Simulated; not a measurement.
# Mn4Gd2, a composed functional: a self-consistent calculation at fixed positions

Program: an electronic-structure code (development build), plane waves with its own PAW datasets. The cell is a known structure type with other elements put in, at an estimated volume. It was generated, and needn't be a real material.

## Input

Lengths are in Å, energies in eV and positions fractional. Keys for the starting density, mixing and convergence are left out.

```yaml
crystal:
  lattice:
    - [0.0, 3.900206, 3.900206]
    - [3.900206, 0.0, 3.900206]
    - [3.900206, 3.900206, 0.0]
  atoms:
    - { symbol: Mn, position: [0.625, 0.625, 0.625] }
    - { symbol: Mn, position: [0.125, 0.625, 0.625] }
    - { symbol: Mn, position: [0.625, 0.625, 0.125] }
    - { symbol: Mn, position: [0.625, 0.125, 0.625] }
    - { symbol: Gd, position: [0.0, 0.0, 0.0] }
    - { symbol: Gd, position: [0.25, 0.25, 0.25] }
kpoints:
  mp_grid: { grid: [2, 2, 2], shift: [0, 0, 0] }
magnetization:
  spin_polarized: false
scf:
  occupations: { method: fermi_dirac }
hamiltonian:
  pseudopotentials: { kind: paw }
  xc:
    exchange: pbe
    correlation: pbe
    exx: { coeff: 0.255, omega: 0.203 }
basis:
  ecutwfc: 420
```

## Result

The hybrid ran on the mesh above. Its free energy and density were then corrected to a 4×4×4 mesh, by adding the change that a PBE run showed between the two meshes.

- Free energy: -34229.4791 eV per cell, -5704.9132 eV per atom (its zero depends on the PAW datasets)
- Valence electrons: 96
- Spin: not polarised

Electrons near each atom are the smooth valence density's integral over a sphere (radii in Å: Mn 1.40, Gd 1.40). The spheres may overlap, only waves up to 11 Å⁻¹ are summed, and the values aren't ionic charges.

| Atom | Electrons |
|---|---|
| Mn 1 | 14.27 |
| Mn 2 | 14.28 |
| Mn 3 | 14.28 |
| Mn 4 | 14.27 |
| Gd 5 | 15.94 |
| Gd 6 | 15.94 |

Long-wave Fourier components of the smooth valence density, as its integral over the cell times exp(-iG·r), in electrons:

| h k l | d, Å | Re | Im |
|---|---|---|---|
| 0 1 0 | 4.504 | -4.08 | 4.08 |
| 1 0 0 | 4.504 | -4.05 | 4.05 |
| 1 1 1 | 4.504 | -4.08 | -4.08 |
| 0 0 1 | 4.504 | -4.05 | 4.05 |
| 1 0 1 | 3.900 | 0.00 | -0.09 |
| 1 2 1 | 2.758 | 19.9 | 0.00 |
| 2 1 1 | 2.758 | 19.7 | 0.00 |
| 0 1 -1 | 2.758 | 19.7 | 0.00 |
| 1 0 -1 | 2.758 | 19.7 | 0.00 |
| 1 1 2 | 2.758 | 19.8 | 0.00 |
| 1 -1 0 | 2.758 | 19.8 | 0.00 |
| 0 1 2 | 2.352 | 20.6 | 20.6 |
| 0 2 1 | 2.352 | 20.5 | 20.5 |
| 1 0 2 | 2.352 | 20.7 | 20.7 |

This state isn't known to be the ground state.
